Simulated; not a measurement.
# ZnPtC6N6, r2SCAN: a self-consistent calculation at fixed positions

Program: an electronic-structure code (development build), plane waves with its own PAW datasets. The cell is strained, with displaced atoms. It was generated, and needn't be a real material.

## Input

Lengths are in Å, energies in eV and positions fractional. Keys for the starting density, mixing and convergence are left out.

```yaml
crystal:
  lattice:
    - [0.00931631, 5.13023137, 5.08948966]
    - [5.37812, -0.12275019, 5.22155616]
    - [5.29276131, 5.17693918, -0.0373915]
  atoms:
    - { symbol: Zn, position: [0.50453043, 0.4865943, 0.52167835] }
    - { symbol: Pt, position: [0.0013423, 0.9941842, 0.00791553] }
    - { symbol: C, position: [0.19314008, 0.18906859, 0.7956371] }
    - { symbol: C, position: [0.81228572, 0.7838289, 0.20048759] }
    - { symbol: C, position: [0.82473997, 0.2183918, 0.17674156] }
    - { symbol: C, position: [0.17111085, 0.81081592, 0.81458739] }
    - { symbol: C, position: [0.19935634, 0.808177, 0.19235693] }
    - { symbol: C, position: [0.80420699, 0.20257562, 0.81796646] }
    - { symbol: "N", position: [0.29199763, 0.29966997, 0.71869463] }
    - { symbol: "N", position: [0.69811572, 0.68019334, 0.31890033] }
    - { symbol: "N", position: [0.71131841, 0.29639792, 0.29517759] }
    - { symbol: "N", position: [0.29477739, 0.70476965, 0.70549365] }
    - { symbol: "N", position: [0.28860036, 0.69781711, 0.28974579] }
    - { symbol: "N", position: [0.69631021, 0.28920275, 0.70765257] }
kpoints:
  mp_grid: { grid: [3, 3, 3], shift: [0.0, 0.0, 0.5] }
magnetization:
  spin_polarized: false
scf:
  occupations: { method: fermi_dirac, width: 0.0724 }
  lower_state_search: "off"
hamiltonian:
  pseudopotentials: { kind: paw }
  xc: r2scan
basis:
  ecutwfc: 500
```

## Result

- Free energy: -19673.3098 eV per cell, -1405.2364 eV per atom (its zero depends on the PAW datasets)
- Energy extrapolated to zero smearing: -19673.3098 eV per cell
- Valence electrons: 84
- k-points at the start of the run: 14
- Spin: not polarised

Electrons near each atom are the smooth valence density's integral over a sphere (radii in Å: Zn 1.40, Pt 1.40, C 1.06, N 1.02). The spheres may overlap, only waves up to 11 Å⁻¹ are summed, and the values aren't ionic charges.

| Atom | Electrons |
|---|---|
| Zn 1 | 11.58 |
| Pt 2 | 17.69 |
| C 3 | 4.90 |
| C 4 | 4.74 |
| C 5 | 5.03 |
| C 6 | 4.69 |
| C 7 | 5.46 |
| C 8 | 4.72 |
| N 9 | 5.49 |
| N 10 | 5.44 |
| N 11 | 5.59 |
| N 12 | 5.35 |
| N 13 | 5.80 |
| N 14 | 5.41 |

Long-wave Fourier components of the smooth valence density, as its integral over the cell times exp(-iG·r), in electrons:

| h k l | d, Å | Re | Im |
|---|---|---|---|
| 0 1 0 | 6.181 | 2.55 | -0.68 |
| 0 0 1 | 6.050 | 4.72 | 0.91 |
| 1 1 1 | 5.989 | 3.25 | 0.26 |
| 1 0 0 | 5.974 | 5.03 | -0.04 |
| 0 1 1 | 5.330 | 43.7 | -0.23 |
| 1 0 1 | 5.213 | 43.1 | -3.49 |
| 1 1 0 | 5.172 | 43.6 | -0.20 |
| 1 -1 0 | 3.753 | 13.6 | -2.83 |
| 1 2 1 | 3.745 | 14.1 | 0.66 |
| 0 1 -1 | 3.732 | 13.7 | 0.83 |
| 1 1 2 | 3.701 | 13.4 | -3.52 |
| 1 0 -1 | 3.679 | 14.5 | 1.24 |
| 2 1 1 | 3.613 | 13.8 | -2.80 |
| 0 2 1 | 3.237 | 1.56 | 0.57 |

This state isn't known to be the ground state.
